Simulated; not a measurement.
# SmBPd3, PBE: a self-consistent calculation at fixed positions

Program: an electronic-structure code (development build), plane waves with its own PAW datasets. The cell matches entry 1511297 of the Crystallography Open Database, at 0.992 times its volume per atom.

## Input

Lengths are in Å, energies in eV and positions fractional. Keys for the starting density, mixing and convergence are left out.

```yaml
crystal:
  lattice:
    - [4.145322, 0.0, 0.0]
    - [0.0, 4.145322, 0.0]
    - [0.0, 0.0, 4.145322]
  atoms:
    - { symbol: Sm, position: [0.0, 0.0, 0.0] }
    - { symbol: B, position: [0.5, 0.5, 0.5] }
    - { symbol: Pd, position: [0.0, 0.5, 0.5] }
    - { symbol: Pd, position: [0.5, 0.0, 0.5] }
    - { symbol: Pd, position: [0.5, 0.5, 0.0] }
kpoints:
  mp_grid: { grid: [4, 4, 4], shift: [0.5, 0.5, 0.5] }
magnetization:
  spin_polarized: false
scf:
  occupations: { method: fermi_dirac }
  lower_state_search: "off"
hamiltonian:
  pseudopotentials: { kind: paw }
  xc: pbe
basis:
  ecutwfc: 420
```

## Result

- Free energy: -29316.4666 eV per cell, -5863.2933 eV per atom (its zero depends on the PAW datasets)
- Energy extrapolated to zero smearing: -29316.0551 eV per cell
- Valence electrons: 73
- k-points at the start of the run: 4
- Spin: not polarised

Electrons near each atom are the smooth valence density's integral over a sphere (radii in Å: Sm 1.40, B 1.15, Pd 1.40). The spheres may overlap, only waves up to 11 Å⁻¹ are summed, and the values aren't ionic charges.

| Atom | Electrons |
|---|---|
| Sm 1 | 13.89 |
| B 2 | 3.46 |
| Pd 3 | 17.70 |
| Pd 4 | 17.70 |
| Pd 5 | 17.70 |

Long-wave Fourier components of the smooth valence density, as its integral over the cell times exp(-iG·r), in electrons:

| h k l | d, Å | Re | Im |
|---|---|---|---|
| 0 0 1 | 4.145 | -4.95 | 0.00 |
| 0 1 0 | 4.145 | -4.95 | 0.00 |
| 1 0 0 | 4.145 | -4.95 | 0.00 |
| 0 1 1 | 2.931 | -1.65 | 0.00 |
| 0 1 -1 | 2.931 | -1.65 | 0.00 |
| 1 0 1 | 2.931 | -1.65 | 0.00 |
| 1 0 -1 | 2.931 | -1.65 | 0.00 |
| 1 1 0 | 2.931 | -1.65 | 0.00 |
| 1 -1 0 | 2.931 | -1.65 | 0.00 |
| 1 1 1 | 2.393 | 33.9 | 0.00 |
| 1 1 -1 | 2.393 | 33.9 | 0.00 |
| 1 -1 1 | 2.393 | 33.9 | 0.00 |
| 1 -1 -1 | 2.393 | 33.9 | 0.00 |
| 0 0 2 | 2.073 | 29.2 | 0.00 |

This state isn't known to be the ground state.
